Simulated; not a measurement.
# TbS2Rb, r2SCAN: a self-consistent calculation at fixed positions

Program: an electronic-structure code (development build), plane waves with its own PAW datasets. The cell is strained, with displaced atoms. It was generated, and needn't be a real material.

## Input

Lengths are in Å, energies in eV and positions fractional. Keys for the starting density, mixing and convergence are left out.

```yaml
crystal:
  lattice:
    - [2.032306, 3.526635, 0.009214]
    - [-2.044035, 3.533407, -0.002514]
    - [-2.018207, 1.187285, 7.609999]
  atoms:
    - { symbol: Tb, position: [0.487841, 0.997172, 0.48639] }
    - { symbol: S, position: [0.226215, 0.548247, 0.702839] }
    - { symbol: S, position: [0.756675, 0.468069, 0.300988] }
    - { symbol: Rb, position: [0.998634, 0.99368, 0.004886] }
kpoints:
  mp_grid: { grid: [5, 5, 3], shift: [0.5, 0.0, 0.0] }
magnetization:
  spin_polarized: true
scf:
  occupations: { method: fermi_dirac }
hamiltonian:
  pseudopotentials: { kind: paw }
  xc: r2scan
basis:
  ecutwfc: 500
```

## Result

- Free energy: -15055.0171 eV per cell, -3763.7543 eV per atom (its zero depends on the PAW datasets)
- Energy extrapolated to zero smearing: -15055.0159 eV per cell
- Valence electrons: 40
- k-points at the start of the run: 38
- Spin: collinear
- Total spin moment of the cell: about 6.0 μB

Electrons near each atom are the smooth valence density's integral over a sphere (radii in Å: Tb 1.40, S 1.32, Rb 1.40). The spheres may overlap, only waves up to 11 Å⁻¹ are summed, and the values aren't ionic charges. The spin moments are the program's own, from other spheres that don't overlap.

| Atom | Electrons | Spin moment, μB |
|---|---|---|
| Tb 1 | 16.61 | 5.94 |
| S 2 | 5.35 | -0.01 |
| S 3 | 5.44 | -0.01 |
| Rb 4 | 7.49 | 0.00 |

Long-wave Fourier components of the smooth valence density, as its integral over the cell times exp(-iG·r), in electrons:

| h k l | d, Å | Re | Im |
|---|---|---|---|
| 0 0 1 | 7.615 | -12.6 | -1.60 |
| 0 0 2 | 3.807 | 12.4 | 2.09 |
| 0 1 1 | 3.491 | -7.27 | -1.28 |
| 1 1 0 | 3.488 | -6.60 | -0.97 |
| 1 0 0 | 3.487 | -7.03 | -0.88 |
| 0 1 0 | 3.381 | 11.0 | 0.75 |
| 1 1 1 | 3.374 | 10.6 | 2.38 |
| 1 0 -1 | 3.363 | 10.9 | -0.34 |
| 1 0 1 | 3.008 | 20.5 | 1.97 |
| 0 1 2 | 3.001 | 20.5 | 1.67 |
| 1 1 -1 | 3.000 | 20.5 | 0.50 |
| 0 1 -1 | 2.801 | -4.55 | 0.89 |
| 1 1 2 | 2.796 | -4.59 | -2.96 |
| 1 0 -2 | 2.783 | -4.70 | 1.47 |

This state isn't known to be the ground state. An open f shell has many self-consistent states, and a run often ends in a higher one.
